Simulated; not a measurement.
# FeO3Ba, r2SCAN +U: a self-consistent calculation at fixed positions

Program: an electronic-structure code (development build), plane waves with its own PAW datasets. The cell is a known structure type with other elements put in, at an estimated volume. It was generated, and needn't be a real material.

## Input

Lengths are in Å, energies in eV and positions fractional. Keys for the starting density, mixing and convergence are left out.

```yaml
crystal:
  lattice:
    - [3.80375426, 0.0, 0.0]
    - [0.0, 3.80375426, 0.0]
    - [0.0, 0.0, 3.80375426]
  atoms:
    - { symbol: Fe, position: [0.0, 0.0, 0.0], spin: 4.0 }
    - { symbol: O, position: [0.5, 0.0, 0.0] }
    - { symbol: O, position: [0.0, 0.5, 0.0] }
    - { symbol: O, position: [0.0, 0.0, 0.5] }
    - { symbol: Ba, position: [0.5, 0.5, 0.5] }
kpoints:
  mp_grid: { grid: [5, 5, 5], shift: [0.5, 0.5, 0.5] }
magnetization:
  spin_polarized: true
scf:
  occupations: { method: fermi_dirac, width: 0.0264 }
hamiltonian:
  pseudopotentials: { kind: paw }
  xc: r2scan
  hubbard:
    projectors: all-electron-ortho-atomic
    sites: [{ species: Fe, l: d, u_eff: 6.69 }]
basis:
  ecutwfc: 500
```

## Result

- Free energy: -12155.3909 eV per cell, -2431.0782 eV per atom (its zero depends on the PAW datasets)
- Energy extrapolated to zero smearing: -12155.3888 eV per cell
- Valence electrons: 44
- k-points at the start of the run: 10
- Spin: collinear
- Total spin moment of the cell: about 4.0 μB

Electrons near each atom are the smooth valence density's integral over a sphere (radii in Å: Fe 1.40, O 0.95, Ba 1.40). The spheres may overlap, only waves up to 11 Å⁻¹ are summed, and the values aren't ionic charges. The spin moments are the program's own, from other spheres that don't overlap.

| Atom | Electrons | Spin moment, μB |
|---|---|---|
| Fe 1 | 16.68 | 3.77 |
| O 2 | 5.79 | -0.05 |
| O 3 | 5.79 | -0.05 |
| O 4 | 5.79 | -0.05 |
| Ba 5 | 7.56 | 0.01 |

Eigenvalues of the Hubbard occupation matrices (spin up; spin down):

- Fe 1 3d: 0.92 0.92 1.00 1.00 1.00; 0.11 0.11 0.11 0.25 0.25

Long-wave Fourier components of the smooth valence density, as its integral over the cell times exp(-iG·r), in electrons:

| h k l | d, Å | Re | Im |
|---|---|---|---|
| 0 0 1 | 3.804 | 12.4 | 0.00 |
| 0 1 0 | 3.804 | 12.4 | 0.00 |
| 1 0 0 | 3.804 | 12.4 | 0.00 |
| 0 1 1 | 2.690 | 8.90 | 0.00 |
| 0 1 -1 | 2.690 | 8.90 | 0.00 |
| 1 0 1 | 2.690 | 8.90 | 0.00 |
| 1 0 -1 | 2.690 | 8.90 | 0.00 |
| 1 1 0 | 2.690 | 8.90 | 0.00 |
| 1 -1 0 | 2.690 | 8.90 | 0.00 |
| 1 1 1 | 2.196 | -2.85 | 0.00 |
| 1 1 -1 | 2.196 | -2.85 | 0.00 |
| 1 -1 1 | 2.196 | -2.85 | 0.00 |
| 1 -1 -1 | 2.196 | -2.85 | 0.00 |
| 0 0 2 | 1.902 | 17.1 | 0.00 |

This state isn't known to be the ground state.
